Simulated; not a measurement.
# Fe2Si2La, r2SCAN: a self-consistent calculation at fixed positions

Program: an electronic-structure code (development build), plane waves with its own PAW datasets. The cell is a known structure type with other elements put in, at an estimated volume. It was generated, and needn't be a real material.

## Input

Lengths are in Å, energies in eV and positions fractional. Keys for the starting density, mixing and convergence are left out.

```yaml
crystal:
  lattice:
    - [0.0, 4.037749, 0.0]
    - [4.037749, 0.0, 0.0]
    - [2.018874, 2.018874, -5.251137]
  atoms:
    - { symbol: Fe, position: [0.75, 0.25, 0.5] }
    - { symbol: Fe, position: [0.25, 0.75, 0.5] }
    - { symbol: Si, position: [0.381, 0.381, 0.238] }
    - { symbol: Si, position: [0.619, 0.619, 0.762] }
    - { symbol: La, position: [0.0, 0.0, 0.0] }
kpoints:
  mp_grid: { grid: [5, 5, 4], shift: [0.5, 0.5, 0.5] }
magnetization:
  spin_polarized: false
scf:
  occupations: { method: fermi_dirac, width: 0.0806 }
  lower_state_search: "off"
hamiltonian:
  pseudopotentials: { kind: paw }
  xc: r2scan
basis:
  ecutwfc: 500
```

## Result

- Free energy: -16515.6350 eV per cell, -3303.1270 eV per atom (its zero depends on the PAW datasets)
- Energy extrapolated to zero smearing: -16515.5633 eV per cell
- Valence electrons: 51
- k-points at the start of the run: 30
- Spin: not polarised

Electrons near each atom are the smooth valence density's integral over a sphere (radii in Å: Fe 1.40, Si 1.40, La 1.40). The spheres may overlap, only waves up to 11 Å⁻¹ are summed, and the values aren't ionic charges.

| Atom | Electrons |
|---|---|
| Fe 1 | 15.75 |
| Fe 2 | 15.75 |
| Si 3 | 3.62 |
| Si 4 | 3.62 |
| La 5 | 8.26 |

Long-wave Fourier components of the smooth valence density, as its integral over the cell times exp(-iG·r), in electrons:

| h k l | d, Å | Re | Im |
|---|---|---|---|
| 0 0 1 | 5.251 | -20.5 | 0.00 |
| 0 1 0 | 3.769 | 2.93 | 0.00 |
| 1 0 0 | 3.769 | 2.93 | 0.00 |
| 0 1 1 | 3.769 | 2.93 | 0.00 |
| 1 0 1 | 3.769 | 2.93 | 0.00 |
| 1 -1 0 | 2.855 | -16.8 | 0.00 |
| 1 1 1 | 2.855 | -16.8 | 0.00 |
| 0 1 -1 | 2.645 | 4.00 | 0.00 |
| 1 0 -1 | 2.645 | 4.00 | 0.00 |
| 0 1 2 | 2.645 | 4.00 | 0.00 |
| 1 0 2 | 2.645 | 4.00 | 0.00 |
| 0 0 2 | 2.626 | 22.6 | 0.00 |
| 1 1 0 | 2.508 | 23.2 | 0.00 |
| 1 1 2 | 2.508 | 23.2 | 0.00 |

This state isn't known to be the ground state.
